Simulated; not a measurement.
# O16H16, PBE: a self-consistent calculation at fixed positions

Program: an electronic-structure code (development build), plane waves with its own PAW datasets. The cell is a slab in vacuum. It was generated, and needn't be a real material.

## Input

Lengths are in Å, energies in eV and positions fractional. Keys for the starting density, mixing and convergence are left out.

```yaml
crystal:
  lattice:
    - [8.242493, 0.0, 0.0]
    - [0.283304, 4.27919, 0.0]
    - [0.0, 0.0, 24.54921586]
  atoms:
    - { symbol: O, position: [0.765146, 0.217183, 0.43241794] }
    - { symbol: O, position: [0.775731, 0.278333, 0.59482686] }
    - { symbol: O, position: [0.511728, 0.624999, 0.47581561] }
    - { symbol: O, position: [0.515131, 0.700739, 0.63638731] }
    - { symbol: O, position: [0.275715, 0.831852, 0.40839685] }
    - { symbol: O, position: [0.25341, 0.941094, 0.57222923] }
    - { symbol: O, position: [0.025392, 0.44469, 0.36543582] }
    - { symbol: O, position: [0.028545, 0.509061, 0.5287585] }
    - { symbol: O, position: [0.470493, 0.344362, 0.34879263] }
    - { symbol: O, position: [0.460014, 0.389076, 0.51342961] }
    - { symbol: O, position: [0.723158, 0.957151, 0.39073513] }
    - { symbol: O, position: [0.702802, 0.002957, 0.55424092] }
    - { symbol: O, position: [0.964089, 0.73454, 0.48850091] }
    - { symbol: O, position: [0.955881, 0.780026, 0.65219069] }
    - { symbol: O, position: [0.215674, 0.128721, 0.44795899] }
    - { symbol: O, position: [0.209077, 0.201141, 0.61161883] }
    - { symbol: H, position: [0.868305, 0.313348, 0.41188553] }
    - { symbol: H, position: [0.846045, 0.402208, 0.57594855] }
    - { symbol: H, position: [0.605161, 0.497115, 0.45489761] }
    - { symbol: H, position: [0.604743, 0.57475, 0.61978901] }
    - { symbol: H, position: [0.36757, 0.75801, 0.42726547] }
    - { symbol: H, position: [0.355814, 0.829663, 0.59172288] }
    - { symbol: H, position: [0.118284, 0.554465, 0.38223131] }
    - { symbol: H, position: [0.109202, 0.623768, 0.5486122] }
    - { symbol: H, position: [0.377522, 0.287418, 0.49354599] }
    - { symbol: H, position: [0.362746, 0.36062, 0.65375676] }
    - { symbol: H, position: [0.640597, 0.056957, 0.37480147] }
    - { symbol: H, position: [0.632804, 0.132039, 0.53512933] }
    - { symbol: H, position: [0.88529, 0.783536, 0.34624324] }
    - { symbol: H, position: [0.871409, 0.851475, 0.50883966] }
    - { symbol: H, position: [0.112781, 0.012996, 0.46702832] }
    - { symbol: H, position: [0.105275, 0.098178, 0.62762115] }
kpoints:
  mp_grid: { grid: [3, 4, 1], shift: [0.5, 0.0, 0.0] }
magnetization:
  spin_polarized: false
scf:
  occupations: { method: cold, width: 0.0126 }
  lower_state_search: "off"
hamiltonian:
  pseudopotentials: { kind: paw }
  xc: pbe
efield:
  axis: 3
  dipole_correction: true
basis:
  ecutwfc: 420
```

## Result

- Free energy: -9292.1889 eV per cell, -290.3809 eV per atom (its zero depends on the PAW datasets)
- Energy extrapolated to zero smearing: -9292.1884 eV per cell
- Valence electrons: 112
- k-points at the start of the run: 7
- Spin: not polarised

Electrons near each atom are the smooth valence density's integral over a sphere (radii in Å: O 0.95, H 0.66). The spheres may overlap, only waves up to 11 Å⁻¹ are summed, and the values aren't ionic charges.

| Atom | Electrons |
|---|---|
| O 1 | 5.61 |
| O 2 | 5.63 |
| O 3 | 5.77 |
| O 4 | 5.58 |
| O 5 | 5.66 |
| O 6 | 5.69 |
| O 7 | 5.55 |
| O 8 | 5.81 |
| O 9 | 5.14 |
| O 10 | 5.85 |
| O 11 | 5.77 |
| O 12 | 5.68 |
| O 13 | 5.79 |
| O 14 | 5.13 |
| O 15 | 5.52 |
| O 16 | 5.65 |
| H 17 | 0.77 |
| H 18 | 1.14 |
| H 19 | 0.87 |
| H 20 | 1.03 |
| H 21 | 1.18 |
| H 22 | 0.84 |
| H 23 | 0.94 |
| H 24 | 1.01 |
| H 25 | 1.06 |
| H 26 | 0.33 |
| H 27 | 1.33 |
| H 28 | 1.24 |
| H 29 | 0.35 |
| H 30 | 0.93 |
| H 31 | 0.74 |
| H 32 | 0.82 |

Long-wave Fourier components of the smooth valence density, as its integral over the cell times exp(-iG·r), in electrons:

| h k l | d, Å | Re | Im |
|---|---|---|---|
| 0 0 1 | 24.549 | -92.8 | 0.82 |
| 0 0 2 | 12.275 | 47.2 | -1.02 |
| 1 0 0 | 8.225 | 0.40 | -0.54 |
| 0 0 3 | 8.183 | -2.06 | 0.49 |
| 1 0 1 | 7.798 | -0.02 | 2.45 |
| 1 0 -1 | 7.798 | -0.53 | -1.26 |
| 1 0 2 | 6.832 | -0.56 | -2.47 |
| 1 0 -2 | 6.832 | 0.44 | 1.10 |
| 0 0 4 | 6.137 | -20.5 | 0.30 |
| 1 0 3 | 5.801 | 0.81 | 0.85 |
| 1 0 -3 | 5.801 | 0.17 | 0.47 |
| 1 0 4 | 4.919 | 0.01 | 0.11 |
| 1 0 -4 | 4.919 | -1.75 | -1.07 |
| 0 0 5 | 4.910 | 17.0 | -0.78 |

This state isn't known to be the ground state.
